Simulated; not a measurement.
# Ti2S6Ba2, PBE: a self-consistent calculation at fixed positions

Program: an electronic-structure code (development build), plane waves with its own PAW datasets. The cell is strained, with displaced atoms. It was generated, and needn't be a real material.

## Input

Lengths are in Å, energies in eV and positions fractional. Keys for the starting density, mixing and convergence are left out.

```yaml
crystal:
  lattice:
    - [6.835652, -0.004753, -0.031804]
    - [-3.421942, 6.132606, 0.065223]
    - [-0.027294, 0.048876, 5.906428]
  atoms:
    - { symbol: Ti, position: [0.999499, 0.013948, 0.987178] }
    - { symbol: Ti, position: [0.991559, 0.993775, 0.498104] }
    - { symbol: S, position: [0.161887, 0.324564, 0.258635] }
    - { symbol: S, position: [0.833709, 0.166354, 0.759616] }
    - { symbol: S, position: [0.660671, 0.83343, 0.242878] }
    - { symbol: S, position: [0.839103, 0.674116, 0.740588] }
    - { symbol: S, position: [0.168971, 0.839145, 0.236031] }
    - { symbol: S, position: [0.338198, 0.166445, 0.744345] }
    - { symbol: Ba, position: [0.337944, 0.656024, 0.748081] }
    - { symbol: Ba, position: [0.671796, 0.347359, 0.250457] }
kpoints:
  mp_grid: { grid: [3, 3, 3], shift: [0.0, 0.0, 0.5] }
magnetization:
  spin_polarized: false
scf:
  occupations: { method: fermi_dirac }
  lower_state_search: "off"
hamiltonian:
  pseudopotentials: { kind: paw }
  xc: pbe
basis:
  ecutwfc: 420
```

## Result

- Free energy: -22327.3161 eV per cell, -2232.7316 eV per atom (its zero depends on the PAW datasets)
- Energy extrapolated to zero smearing: -22327.2852 eV per cell
- Valence electrons: 80
- k-points at the start of the run: 14
- Spin: not polarised

Electrons near each atom are the smooth valence density's integral over a sphere (radii in Å: Ti 1.40, S 1.32, Ba 1.40). The spheres may overlap, only waves up to 11 Å⁻¹ are summed, and the values aren't ionic charges.

| Atom | Electrons |
|---|---|
| Ti 1 | 10.98 |
| Ti 2 | 10.93 |
| S 3 | 5.32 |
| S 4 | 5.36 |
| S 5 | 5.30 |
| S 6 | 5.32 |
| S 7 | 5.28 |
| S 8 | 5.30 |
| Ba 9 | 7.28 |
| Ba 10 | 7.28 |

Long-wave Fourier components of the smooth valence density, as the integral over the cell of the density times exp(-iG·r), in electrons:

| h k l | d, Å | Re | Im |
|---|---|---|---|
| 0 1 0 | 6.130 | 18.0 | -0.50 |
| 1 -1 0 | 5.973 | 19.2 | 1.10 |
| 1 0 0 | 5.967 | 18.2 | 0.69 |
| 0 0 1 | 5.906 | 0.08 | 0.67 |
| 0 1 1 | 4.288 | -1.69 | -0.26 |
| 1 -1 -1 | 4.234 | 2.31 | 0.11 |
| 0 1 -1 | 4.219 | 2.74 | -1.40 |
| 1 0 -1 | 4.198 | -2.35 | -0.67 |
| 1 0 1 | 4.197 | 2.48 | 0.18 |
| 1 -1 1 | 4.166 | -3.35 | 1.60 |
| 1 -2 0 | 3.509 | 17.8 | 1.08 |
| 1 1 0 | 3.506 | 17.9 | -0.50 |
| 2 -1 0 | 3.418 | 17.6 | 0.76 |
| 0 2 0 | 3.065 | 3.44 | -0.62 |

This state isn't known to be the ground state.
